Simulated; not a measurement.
# YRh2Tl2, r2SCAN: a self-consistent calculation at fixed positions

Program: an electronic-structure code (development build), plane waves with its own PAW datasets. The cell is a known structure type with other elements put in, at an estimated volume. It was generated, and needn't be a real material.

## Input

Lengths are in Å, energies in eV and positions fractional. Keys for the starting density, mixing and convergence are left out.

```yaml
crystal:
  lattice:
    - [0.0, 4.552411, 0.0]
    - [4.552411, 0.0, 0.0]
    - [2.276205, 2.276205, -5.334007]
  atoms:
    - { symbol: "Y", position: [0.0, 0.0, 0.0] }
    - { symbol: Rh, position: [0.75, 0.25, 0.5] }
    - { symbol: Rh, position: [0.25, 0.75, 0.5] }
    - { symbol: Tl, position: [0.375, 0.375, 0.25] }
    - { symbol: Tl, position: [0.625, 0.625, 0.75] }
kpoints:
  mp_grid: { grid: [4, 4, 4], shift: [0.0, 0.0, 0.5] }
magnetization:
  spin_polarized: false
scf:
  occupations: { method: fermi_dirac, width: 0.0201 }
  lower_state_search: "off"
hamiltonian:
  pseudopotentials: { kind: paw }
  xc: r2scan
basis:
  ecutwfc: 500
```

## Result

- Free energy: -39607.9475 eV per cell, -7921.5895 eV per atom (its zero depends on the PAW datasets)
- Energy extrapolated to zero smearing: -39607.9458 eV per cell
- Valence electrons: 71
- k-points at the start of the run: 11
- Spin: not polarised

Electrons near each atom are the smooth valence density's integral over a sphere (radii in Å: Y 1.40, Rh 1.40, Tl 1.40). The spheres may overlap, only waves up to 11 Å⁻¹ are summed, and the values aren't ionic charges.

| Atom | Electrons |
|---|---|
| Y 1 | 8.60 |
| Rh 2 | 16.25 |
| Rh 3 | 16.25 |
| Tl 4 | 11.65 |
| Tl 5 | 11.65 |

Long-wave Fourier components of the smooth valence density, as its integral over the cell times exp(-iG·r), in electrons:

| h k l | d, Å | Re | Im |
|---|---|---|---|
| 0 0 1 | 5.334 | -21.1 | 0.00 |
| 0 1 0 | 4.187 | -5.98 | 0.00 |
| 0 1 1 | 4.187 | -5.98 | 0.00 |
| 1 0 0 | 4.187 | -5.98 | 0.00 |
| 1 0 1 | 4.187 | -5.98 | 0.00 |
| 1 1 1 | 3.219 | -2.31 | 0.00 |
| 1 -1 0 | 3.219 | -2.31 | 0.00 |
| 0 1 2 | 2.802 | 13.7 | 0.00 |
| 0 1 -1 | 2.802 | 13.7 | 0.00 |
| 1 0 2 | 2.802 | 13.7 | 0.00 |
| 1 0 -1 | 2.802 | 13.7 | 0.00 |
| 1 1 0 | 2.756 | 24.6 | 0.00 |
| 1 1 2 | 2.756 | 24.6 | 0.00 |
| 1 -1 1 | 2.756 | 24.6 | 0.00 |

This state isn't known to be the ground state.
